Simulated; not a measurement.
# CdGd, PBE: a self-consistent calculation at fixed positions

Program: an electronic-structure code (development build), plane waves with its own PAW datasets. The cell is a known structure type with other elements put in, then strained and with its atoms displaced. It was generated, and needn't be a real material.

## Input

Lengths are in Å, energies in eV and positions fractional. Keys for the starting density, mixing and convergence are left out.

```yaml
crystal:
  lattice:
    - [3.857041, -0.006293, 0.008461]
    - [-0.006293, 3.869193, -0.0034]
    - [0.008461, -0.0034, 3.871128]
  atoms:
    - { symbol: Cd, position: [0.989038, 0.960656, 0.973617] }
    - { symbol: Gd, position: [0.480687, 0.466729, 0.472411] }
kpoints:
  mp_grid: { grid: [5, 5, 5], shift: [0.5, 0.0, 0.0] }
magnetization:
  spin_polarized: false
scf:
  occupations: { method: fermi_dirac }
  lower_state_search: "off"
hamiltonian:
  pseudopotentials: { kind: paw }
  xc: pbe
basis:
  ecutwfc: 420
```

## Result

- Free energy: -17580.4627 eV per cell, -8790.2313 eV per atom (its zero depends on the PAW datasets)
- Energy extrapolated to zero smearing: -17580.0278 eV per cell
- Valence electrons: 38
- k-points at the start of the run: 63
- Spin: not polarised

Electrons near each atom are the smooth valence density's integral over a sphere (radii in Å: Cd 1.40, Gd 1.40). The spheres may overlap, only waves up to 11 Å⁻¹ are summed, and the values aren't ionic charges.

| Atom | Electrons |
|---|---|
| Cd 1 | 18.77 |
| Gd 2 | 15.79 |

Long-wave Fourier components of the smooth valence density, as its integral over the cell times exp(-iG·r), in electrons:

| h k l | d, Å | Re | Im |
|---|---|---|---|
| 0 0 1 | 3.871 | 2.94 | 0.40 |
| 0 1 0 | 3.869 | 2.77 | 1.20 |
| 1 0 0 | 3.857 | 3.02 | -0.46 |
| 0 1 -1 | 2.739 | 22.2 | 1.37 |
| 1 0 1 | 2.738 | 21.5 | 5.75 |
| 1 -1 0 | 2.736 | 22.0 | -3.08 |
| 0 1 1 | 2.734 | 20.5 | 8.66 |
| 1 1 0 | 2.727 | 21.1 | 7.04 |
| 1 0 -1 | 2.726 | 22.1 | -1.72 |
| 1 -1 1 | 2.239 | 2.55 | -0.81 |
| 1 1 1 | 2.231 | 2.32 | 1.02 |
| 1 -1 -1 | 2.230 | 2.18 | -1.47 |
| 1 1 -1 | 2.228 | 2.50 | 0.33 |
| 0 0 2 | 1.935 | 14.3 | 5.03 |

This state isn't known to be the ground state.
